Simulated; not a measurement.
# Fe2Ti4O10, a composed functional: a self-consistent calculation at fixed positions

Program: an electronic-structure code (development build), plane waves with its own PAW datasets. The cell matches entry 2002318 of the Crystallography Open Database, at 1.022 times its volume per atom.

## Input

Lengths are in Å, energies in eV and positions fractional. Keys for the starting density, mixing and convergence are left out.

```yaml
crystal:
  lattice:
    - [1.89188382, 4.94226945, 0.0]
    - [1.89188382, -4.94226945, 0.0]
    - [0.0, 0.0, -10.1676163]
  atoms:
    - { symbol: Fe, position: [0.1928, 0.8072, 0.75] }
    - { symbol: Fe, position: [0.8072, 0.1928, 0.25] }
    - { symbol: Ti, position: [0.1342, 0.8658, 0.4345] }
    - { symbol: Ti, position: [0.8658, 0.1342, 0.9345] }
    - { symbol: Ti, position: [0.8658, 0.1342, 0.5655] }
    - { symbol: Ti, position: [0.1342, 0.8658, 0.0655] }
    - { symbol: O, position: [0.7838, 0.2162, 0.75] }
    - { symbol: O, position: [0.2162, 0.7838, 0.25] }
    - { symbol: O, position: [0.0456, 0.9544, 0.8864] }
    - { symbol: O, position: [0.9544, 0.0456, 0.3864] }
    - { symbol: O, position: [0.9544, 0.0456, 0.1136] }
    - { symbol: O, position: [0.0456, 0.9544, 0.6136] }
    - { symbol: O, position: [0.3148, 0.6852, 0.9388] }
    - { symbol: O, position: [0.6852, 0.3148, 0.4388] }
    - { symbol: O, position: [0.6852, 0.3148, 0.0612] }
    - { symbol: O, position: [0.3148, 0.6852, 0.5612] }
kpoints:
  mp_grid: { grid: [5, 5, 2], shift: [0.0, 0.0, 0.0] }
magnetization:
  spin_polarized: false
scf:
  occupations: { method: fermi_dirac }
  lower_state_search: "off"
hamiltonian:
  pseudopotentials: { kind: paw }
  xc: { exchange: { b88: 0.11, slater: 0.89 }, correlation: lda }
basis:
  ecutwfc: 420
```

## Result

- Free energy: -24285.0183 eV per cell, -1517.8136 eV per atom (its zero depends on the PAW datasets)
- Energy extrapolated to zero smearing: -24284.8211 eV per cell
- Valence electrons: 140
- k-points at the start of the run: 18
- Spin: not polarised

Electrons near each atom are the smooth valence density's integral over a sphere (radii in Å: Fe 1.40, Ti 1.40, O 0.95). The spheres may overlap, only waves up to 11 Å⁻¹ are summed, and the values aren't ionic charges.

| Atom | Electrons |
|---|---|
| Fe 1 | 15.67 |
| Fe 2 | 15.67 |
| Ti 3 | 11.82 |
| Ti 4 | 11.82 |
| Ti 5 | 11.82 |
| Ti 6 | 11.82 |
| O 7 | 5.64 |
| O 8 | 5.64 |
| O 9 | 5.69 |
| O 10 | 5.69 |
| O 11 | 5.69 |
| O 12 | 5.69 |
| O 13 | 5.70 |
| O 14 | 5.70 |
| O 15 | 5.70 |
| O 16 | 5.70 |

Long-wave Fourier components of the smooth valence density, as its integral over the cell times exp(-iG·r), in electrons:

| h k l | d, Å | Re | Im |
|---|---|---|---|
| 0 0 2 | 5.084 | 6.26 | 0.00 |
| 1 -1 0 | 4.942 | -31.5 | 0.00 |
| 1 -1 1 | 4.445 | 0.59 | 0.00 |
| 1 -1 -1 | 4.445 | -0.59 | 0.00 |
| 1 -1 2 | 3.544 | 17.6 | 0.00 |
| 1 -1 -2 | 3.544 | 17.6 | 0.00 |
| 0 1 0 | 3.534 | 43.0 | 0.00 |
| 1 0 0 | 3.534 | 43.0 | 0.00 |
| 0 1 1 | 3.338 | -14.0 | 0.00 |
| 0 1 -1 | 3.338 | 14.0 | 0.00 |
| 1 0 1 | 3.338 | 14.0 | 0.00 |
| 1 0 -1 | 3.338 | -14.0 | 0.00 |
| 0 1 2 | 2.902 | 0.39 | 0.00 |
| 0 1 -2 | 2.902 | 0.39 | 0.00 |

This state isn't known to be the ground state.
